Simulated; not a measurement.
# SrS, a composed functional: a self-consistent calculation at fixed positions

Program: an electronic-structure code (development build), plane waves with its own PAW datasets. The cell is a known structure type with other elements put in, then strained and with its atoms displaced. It was generated, and needn't be a real material.

## Input

Lengths are in Å, energies in eV and positions fractional. Keys for the starting density, mixing and convergence are left out.

```yaml
crystal:
  lattice:
    - [0.022075, 3.146202, 3.157522]
    - [2.990812, 0.07447, 3.105128]
    - [2.987325, 3.09032, 0.077957]
  atoms:
    - { symbol: Sr, position: [0.972915, 0.986808, 0.031739] }
    - { symbol: S, position: [0.547183, 0.430408, 0.509391] }
kpoints:
  mp_grid: { grid: [5, 5, 5], shift: [0.5, 0.0, 0.0] }
magnetization:
  spin_polarized: false
scf:
  occupations: { method: cold, width: 0.182 }
  lower_state_search: "off"
hamiltonian:
  pseudopotentials: { kind: paw }
  xc: { exchange: { b88: 0.81, pbe: 0.19 }, correlation: pbe }
basis:
  ecutwfc: 420
```

## Result

- Free energy: -4463.9662 eV per cell, -2231.9831 eV per atom (its zero depends on the PAW datasets)
- Energy extrapolated to zero smearing: -4463.9662 eV per cell
- Valence electrons: 16
- k-points at the start of the run: 63
- Spin: not polarised

Electrons near each atom are the smooth valence density's integral over a sphere (radii in Å: Sr 1.40, S 1.32). The spheres may overlap, only waves up to 11 Å⁻¹ are summed, and the values aren't ionic charges.

| Atom | Electrons |
|---|---|
| Sr 1 | 8.04 |
| S 2 | 5.36 |

Long-wave Fourier components of the smooth valence density, as the integral over the cell of the density times exp(-iG·r), in electrons:

| h k l | d, Å | Re | Im |
|---|---|---|---|
| 1 1 1 | 3.586 | 2.04 | 0.01 |
| 1 0 0 | 3.551 | 2.12 | 1.98 |
| 0 1 0 | 3.475 | 2.34 | -1.00 |
| 0 0 1 | 3.469 | 1.93 | -0.88 |
| 1 1 0 | 3.090 | 7.51 | 1.60 |
| 1 0 1 | 3.079 | 7.46 | -1.15 |
| 0 1 1 | 2.978 | 7.04 | 0.48 |
| 2 1 1 | 2.229 | 4.07 | 0.39 |
| 1 2 1 | 2.153 | 3.63 | 0.91 |
| 1 1 2 | 2.147 | 3.73 | -0.36 |
| 0 1 -1 | 2.136 | 3.51 | 1.25 |
| 1 0 -1 | 2.135 | 3.51 | 0.72 |
| 1 -1 0 | 2.134 | 3.43 | -0.46 |
| 2 2 1 | 1.883 | 1.40 | 0.49 |

This state isn't known to be the ground state.
